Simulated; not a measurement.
# ZrO2, BLYP: a self-consistent calculation at fixed positions

Program: an electronic-structure code (development build), plane waves with its own PAW datasets. The cell is strained, with displaced atoms. It was generated, and needn't be a real material.

## Input

Lengths are in Å, energies in eV and positions fractional. Keys for the starting density, mixing and convergence are left out.

```yaml
crystal:
  lattice:
    - [0.004077, 2.63195, 2.69123]
    - [2.635623, -0.003467, 2.698774]
    - [2.644297, 2.648168, -0.012141]
  atoms:
    - { symbol: Zr, position: [0.952836, 0.026589, 0.989584] }
    - { symbol: O, position: [0.290571, 0.271815, 0.224044] }
    - { symbol: O, position: [0.714948, 0.710088, 0.782298] }
kpoints:
  mp_grid: { grid: [6, 6, 6], shift: [0.5, 0.0, 0.5] }
magnetization:
  spin_polarized: false
scf:
  occupations: { method: fermi_dirac }
  lower_state_search: "off"
hamiltonian:
  pseudopotentials: { kind: paw }
  xc: blyp
basis:
  ecutwfc: 420
```

## Result

- Free energy: -5340.0101 eV per cell, -1780.0034 eV per atom (its zero depends on the PAW datasets)
- Energy extrapolated to zero smearing: -5340.0101 eV per cell
- Valence electrons: 24
- k-points at the start of the run: 108
- Spin: not polarised

Electrons near each atom are the smooth valence density's integral over a sphere (radii in Å: Zr 1.40, O 0.95). The spheres may overlap, only waves up to 11 Å⁻¹ are summed, and the values aren't ionic charges.

| Atom | Electrons |
|---|---|
| Zr 1 | 9.95 |
| O 2 | 5.74 |
| O 3 | 5.73 |

Long-wave Fourier components of the smooth valence density, as its integral over the cell times exp(-iG·r), in electrons:

| h k l | d, Å | Re | Im |
|---|---|---|---|
| 0 0 1 | 3.086 | 7.70 | 0.36 |
| 0 1 0 | 3.072 | 4.11 | -1.08 |
| 1 1 1 | 3.067 | 8.15 | 1.19 |
| 1 0 0 | 3.061 | 3.51 | 1.76 |
| 1 1 0 | 2.701 | -2.64 | 0.37 |
| 1 0 1 | 2.642 | -3.65 | 2.12 |
| 0 1 1 | 2.638 | -3.36 | -0.83 |
| 0 1 -1 | 1.896 | 8.02 | -0.25 |
| 1 0 -1 | 1.889 | 7.88 | 0.64 |
| 1 2 1 | 1.886 | 7.88 | 0.47 |
| 2 1 1 | 1.882 | 7.42 | 1.33 |
| 1 1 2 | 1.871 | 8.24 | 0.73 |
| 1 -1 0 | 1.862 | 7.86 | 0.77 |
| 1 1 -1 | 1.627 | -0.62 | -0.03 |

This state isn't known to be the ground state.
